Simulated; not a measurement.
# N2Ag2O6, Hartree-Fock: a self-consistent calculation at fixed positions

Program: an electronic-structure code (development build), plane waves with its own PAW datasets. The cell is strained, with displaced atoms. It was generated, and needn't be a real material.

## Input

Lengths are in Å, energies in eV and positions fractional. Keys for the starting density, mixing and convergence are left out.

```yaml
crystal:
  lattice:
    - [2.686397, 4.544826, -0.055601]
    - [-2.637889, 4.51682, 0.053593]
    - [-2.771012, 1.495026, 5.352626]
  atoms:
    - { symbol: "N", position: [0.224127, 0.553848, 0.676906] }
    - { symbol: "N", position: [0.729386, 0.543988, 0.180112] }
    - { symbol: Ag, position: [0.007724, 0.993004, 0.997231] }
    - { symbol: Ag, position: [0.494445, 0.989171, 0.495434] }
    - { symbol: O, position: [0.499242, 0.465828, 0.661071] }
    - { symbol: O, position: [0.025277, 0.825085, 0.660425] }
    - { symbol: O, position: [0.13044, 0.365204, 0.64913] }
    - { symbol: O, position: [0.514792, 0.497302, 0.162983] }
    - { symbol: O, position: [0.653225, 0.835169, 0.171867] }
    - { symbol: O, position: [0.007176, 0.34618, 0.181845] }
kpoints:
  mp_grid: { grid: [3, 3, 2], shift: [0, 0, 0] }
magnetization:
  spin_polarized: false
scf:
  occupations: { method: fermi_dirac }
hamiltonian:
  pseudopotentials: { kind: paw }
  xc: hf
basis:
  ecutwfc: 420
```

## Result

The hybrid ran on the mesh above. Its free energy and density were then corrected to a 4×5×4 mesh, by adding the change that a PBE run showed between the two meshes.

- Free energy: -19162.9638 eV per cell, -1916.2964 eV per atom (its zero depends on the PAW datasets)
- Valence electrons: 84
- k-points at the start of the run: 10
- Spin: not polarised

Electrons near each atom are the smooth valence density's integral over a sphere (radii in Å: N 1.02, Ag 1.40, O 0.95). The spheres may overlap, only waves up to 11 Å⁻¹ are summed, and the values aren't ionic charges.

| Atom | Electrons |
|---|---|
| N 1 | 6.12 |
| N 2 | 6.02 |
| Ag 3 | 17.82 |
| Ag 4 | 17.83 |
| O 5 | 5.92 |
| O 6 | 6.05 |
| O 7 | 5.85 |
| O 8 | 5.98 |
| O 9 | 5.87 |
| O 10 | 5.92 |

Long-wave Fourier components of the smooth valence density, as its integral over the cell times exp(-iG·r), in electrons:

| h k l | d, Å | Re | Im |
|---|---|---|---|
| 0 0 1 | 5.295 | -1.46 | -1.01 |
| 0 1 1 | 4.432 | 0.97 | -0.18 |
| 1 0 0 | 4.384 | 0.64 | -1.42 |
| 1 1 0 | 4.357 | -0.13 | -1.41 |
| 1 0 -1 | 4.052 | 11.7 | 0.99 |
| 1 1 1 | 3.935 | 12.1 | 1.00 |
| 0 1 0 | 3.898 | 11.6 | 3.43 |
| 0 1 2 | 3.052 | 34.8 | 14.8 |
| 1 1 -1 | 2.986 | 35.6 | -11.5 |
| 1 0 1 | 2.955 | 33.1 | 11.9 |
| 1 0 -2 | 2.662 | 0.13 | -1.31 |
| 1 -1 -1 | 2.660 | 20.2 | -0.70 |
| 0 0 2 | 2.647 | 8.58 | -24.1 |
| 2 1 0 | 2.639 | 19.7 | 0.16 |

This state isn't known to be the ground state.
